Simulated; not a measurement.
# B3La3Pt6, a composed functional: a self-consistent calculation at fixed positions

Program: an electronic-structure code (development build), plane waves with its own PAW datasets. The cell is a slab in vacuum. It was generated, and needn't be a real material.

## Input

Lengths are in Å, energies in eV and positions fractional. Keys for the starting density, mixing and convergence are left out.

```yaml
crystal:
  lattice:
    - [7.791697, 0.0, 0.0]
    - [-0.01943, -5.463041, 0.0]
    - [0.0, 0.0, 17.315323]
  atoms:
    - { symbol: B, position: [0.505092, 0.861308, 0.083322] }
    - { symbol: B, position: [0.820987, 0.368254, 0.067312] }
    - { symbol: B, position: [0.161689, 0.114444, 0.210814] }
    - { symbol: La, position: [0.004946, 0.838871, 0.070633] }
    - { symbol: La, position: [0.332647, 0.371739, 0.074673] }
    - { symbol: La, position: [0.675458, 0.125788, 0.21236] }
    - { symbol: Pt, position: [0.001931, 0.841157, 0.247426] }
    - { symbol: Pt, position: [0.343541, 0.843162, 0.162704] }
    - { symbol: Pt, position: [0.648277, 0.600039, 0.130293] }
    - { symbol: Pt, position: [0.008042, 0.407836, 0.17106] }
    - { symbol: Pt, position: [0.340133, 0.377836, 0.254596] }
    - { symbol: Pt, position: [0.665666, 0.125706, 0.022851] }
kpoints:
  mp_grid: { grid: [3, 4, 1], shift: [0.0, 0.0, 0.0] }
magnetization:
  spin_polarized: false
scf:
  occupations: { method: cold, width: 0.0757 }
  lower_state_search: "off"
hamiltonian:
  pseudopotentials: { kind: paw }
  xc: { exchange: r2scan, correlation: pbe }
basis:
  ecutwfc: 500
```

## Result

- Free energy: -94472.1809 eV per cell, -7872.6817 eV per atom (its zero depends on the PAW datasets)
- Energy extrapolated to zero smearing: -94472.1838 eV per cell
- Valence electrons: 150
- k-points at the start of the run: 7
- Spin: not polarised

Electrons near each atom are the smooth valence density's integral over a sphere (radii in Å: B 1.15, La 1.40, Pt 1.40). The spheres may overlap, only waves up to 11 Å⁻¹ are summed, and the values aren't ionic charges.

| Atom | Electrons |
|---|---|
| B 1 | 3.38 |
| B 2 | 2.94 |
| B 3 | 3.05 |
| La 4 | 8.20 |
| La 5 | 8.25 |
| La 6 | 8.19 |
| Pt 7 | 17.03 |
| Pt 8 | 17.35 |
| Pt 9 | 17.29 |
| Pt 10 | 17.13 |
| Pt 11 | 16.92 |
| Pt 12 | 17.17 |

Long-wave Fourier components of the smooth valence density, as the integral over the cell of the density times exp(-iG·r), in electrons:

| h k l | d, Å | Re | Im |
|---|---|---|---|
| 0 0 1 | 17.315 | 74.5 | -107 |
| 0 0 2 | 8.658 | -31.8 | -75.5 |
| 1 0 0 | 7.792 | -2.92 | -0.98 |
| 1 0 1 | 7.105 | -21.2 | 8.21 |
| 1 0 -1 | 7.105 | 2.81 | 17.0 |
| 1 0 2 | 5.792 | -11.6 | 29.4 |
| 1 0 -2 | 5.792 | -17.7 | 20.2 |
| 0 0 3 | 5.772 | -31.7 | 2.12 |
| 0 1 0 | 5.463 | -2.85 | -1.32 |
| 0 1 1 | 5.210 | 5.88 | 5.62 |
| 0 1 -1 | 5.210 | -3.03 | -10.0 |
| 1 0 3 | 4.638 | 11.3 | 24.5 |
| 1 0 -3 | 4.638 | -21.8 | -2.50 |
| 0 1 2 | 4.620 | 18.0 | 1.22 |

This state isn't known to be the ground state.
